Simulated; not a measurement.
# Ba2MoO8, revPBE: a self-consistent calculation at fixed positions

Program: an electronic-structure code (development build), plane waves with its own PAW datasets. The cell is a crystal's, with a point defect. It was generated, and needn't be a real material.

## Input

Lengths are in Å, energies in eV and positions fractional. Keys for the starting density, mixing and convergence are left out.

```yaml
crystal:
  lattice:
    - [0.147277, 5.784158, 0.113747]
    - [5.82485, 0.147277, 0.12933]
    - [2.837518, 2.83507, -6.350248]
  atoms:
    - { symbol: Ba, position: [0.875594, 0.628113, 0.750503] }
    - { symbol: Ba, position: [0.117173, 0.378762, 0.250611] }
    - { symbol: Mo, position: [0.626038, 0.873989, 0.247407] }
    - { symbol: O, position: [0.19518, 0.284794, 0.89614] }
    - { symbol: O, position: [0.781874, 0.91147, 0.395816] }
    - { symbol: O, position: [0.413171, 0.821131, 0.900472] }
    - { symbol: O, position: [0.321901, 0.691488, 0.397598] }
    - { symbol: O, position: [0.816824, 0.720248, 0.101191] }
    - { symbol: O, position: [0.221794, 0.084484, 0.602366] }
    - { symbol: O, position: [0.58387, 0.182392, 0.0975] }
    - { symbol: O, position: [0.675748, 0.30905, 0.60502] }
kpoints:
  mp_grid: { grid: [4, 4, 3], shift: [0.0, 0.0, 0.0] }
magnetization:
  spin_polarized: false
scf:
  occupations: { method: gaussian, width: 0.0984 }
  lower_state_search: "off"
hamiltonian:
  pseudopotentials: { kind: paw }
  xc: revpbe
basis:
  ecutwfc: 420
```

## Result

- Free energy: -21414.6807 eV per cell, -1946.7892 eV per atom (its zero depends on the PAW datasets)
- Energy extrapolated to zero smearing: -21414.6023 eV per cell
- Valence electrons: 82
- k-points at the start of the run: 26
- Spin: not polarised

Electrons near each atom are the smooth valence density's integral over a sphere (radii in Å: Ba 1.40, Mo 1.40, O 0.95). The spheres may overlap, only waves up to 11 Å⁻¹ are summed, and the values aren't ionic charges.

| Atom | Electrons |
|---|---|
| Ba 1 | 7.31 |
| Ba 2 | 7.32 |
| Mo 3 | 14.43 |
| O 4 | 5.21 |
| O 5 | 5.73 |
| O 6 | 5.20 |
| O 7 | 5.65 |
| O 8 | 5.79 |
| O 9 | 5.19 |
| O 10 | 5.68 |
| O 11 | 5.20 |

Long-wave Fourier components of the smooth valence density, as its integral over the cell times exp(-iG·r), in electrons:

| h k l | d, Å | Re | Im |
|---|---|---|---|
| 0 0 1 | 6.463 | 0.44 | -11.6 |
| 0 1 0 | 5.392 | 6.22 | 8.24 |
| 1 0 0 | 5.350 | -6.32 | 7.81 |
| 0 1 1 | 5.219 | 6.70 | -7.59 |
| 1 0 1 | 5.200 | 6.39 | 7.29 |
| 1 1 1 | 4.203 | -0.66 | 10.2 |
| 1 -1 0 | 4.000 | -0.19 | 8.82 |
| 1 1 0 | 3.623 | -20.3 | 0.93 |
| 0 1 -1 | 3.537 | -10.9 | 5.94 |
| 1 0 -1 | 3.519 | -10.7 | -5.39 |
| 1 1 2 | 3.432 | 19.1 | 0.55 |
| 1 -1 1 | 3.407 | 19.1 | -0.27 |
| 1 -1 -1 | 3.396 | -19.0 | -0.54 |
| 1 0 2 | 3.392 | 9.91 | -6.03 |

This state isn't known to be the ground state.
